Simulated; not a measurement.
# Hf2Ni4, r2SCAN +U: a self-consistent calculation at fixed positions

Program: an electronic-structure code (development build), plane waves with its own PAW datasets. The cell is a known structure type with other elements put in, at an estimated volume. It was generated, and needn't be a real material.

## Input

Lengths are in Å, energies in eV and positions fractional. Keys for the starting density, mixing and convergence are left out.

```yaml
crystal:
  lattice:
    - [0.0, 3.424114, 3.424114]
    - [3.424114, 0.0, 3.424114]
    - [3.424114, 3.424114, 0.0]
  atoms:
    - { symbol: Hf, position: [0.0, 0.0, 0.0] }
    - { symbol: Hf, position: [0.25, 0.25, 0.25] }
    - { symbol: Ni, position: [0.625, 0.625, 0.625] }
    - { symbol: Ni, position: [0.125, 0.625, 0.625] }
    - { symbol: Ni, position: [0.625, 0.625, 0.125] }
    - { symbol: Ni, position: [0.625, 0.125, 0.625] }
kpoints:
  mp_grid: { grid: [5, 5, 5], shift: [0.0, 0.0, 0.0] }
magnetization:
  spin_polarized: false
scf:
  occupations: { method: fermi_dirac }
  lower_state_search: "off"
hamiltonian:
  pseudopotentials: { kind: paw }
  xc: r2scan
  hubbard:
    projectors: all-electron-ortho-atomic
    sites: [{ species: Ni, l: d, u_eff: 1.66 }]
basis:
  ecutwfc: 500
```

## Result

- Free energy: -54846.6656 eV per cell, -9141.1109 eV per atom (its zero depends on the PAW datasets)
- Energy extrapolated to zero smearing: -54846.6014 eV per cell
- Valence electrons: 124
- k-points at the start of the run: 10
- Spin: not polarised

Electrons near each atom are the smooth valence density's integral over a sphere (radii in Å: Hf 1.40, Ni 1.38). The spheres may overlap, only waves up to 11 Å⁻¹ are summed, and the values aren't ionic charges.

| Atom | Electrons |
|---|---|
| Hf 1 | 24.07 |
| Hf 2 | 24.07 |
| Ni 3 | 18.10 |
| Ni 4 | 18.10 |
| Ni 5 | 18.10 |
| Ni 6 | 18.10 |

Eigenvalues of the Hubbard occupation matrices (for one spin):

- Ni 3 3d: 0.84 0.84 0.91 0.92 0.92
- Ni 4 3d: 0.84 0.84 0.91 0.92 0.92
- Ni 5 3d: 0.84 0.84 0.91 0.92 0.92
- Ni 6 3d: 0.84 0.84 0.91 0.92 0.92

Long-wave Fourier components of the smooth valence density, as its integral over the cell times exp(-iG·r), in electrons:

| h k l | d, Å | Re | Im |
|---|---|---|---|
| 0 0 1 | 3.954 | -1.35 | 1.35 |
| 0 1 0 | 3.954 | -1.35 | 1.35 |
| 1 0 0 | 3.954 | -1.35 | 1.35 |
| 1 1 1 | 3.954 | -1.35 | -1.35 |
| 0 1 -1 | 2.421 | 29.4 | 0.00 |
| 1 0 -1 | 2.421 | 29.4 | 0.00 |
| 1 1 2 | 2.421 | 29.4 | 0.00 |
| 1 2 1 | 2.421 | 29.4 | 0.00 |
| 1 -1 0 | 2.421 | 29.4 | 0.00 |
| 2 1 1 | 2.421 | 29.4 | 0.00 |
| 0 1 2 | 2.065 | 27.8 | 27.8 |
| 0 2 1 | 2.065 | 27.8 | 27.8 |
| 1 0 2 | 2.065 | 27.8 | 27.8 |
| 1 1 -1 | 2.065 | 27.8 | -27.8 |

This state isn't known to be the ground state.
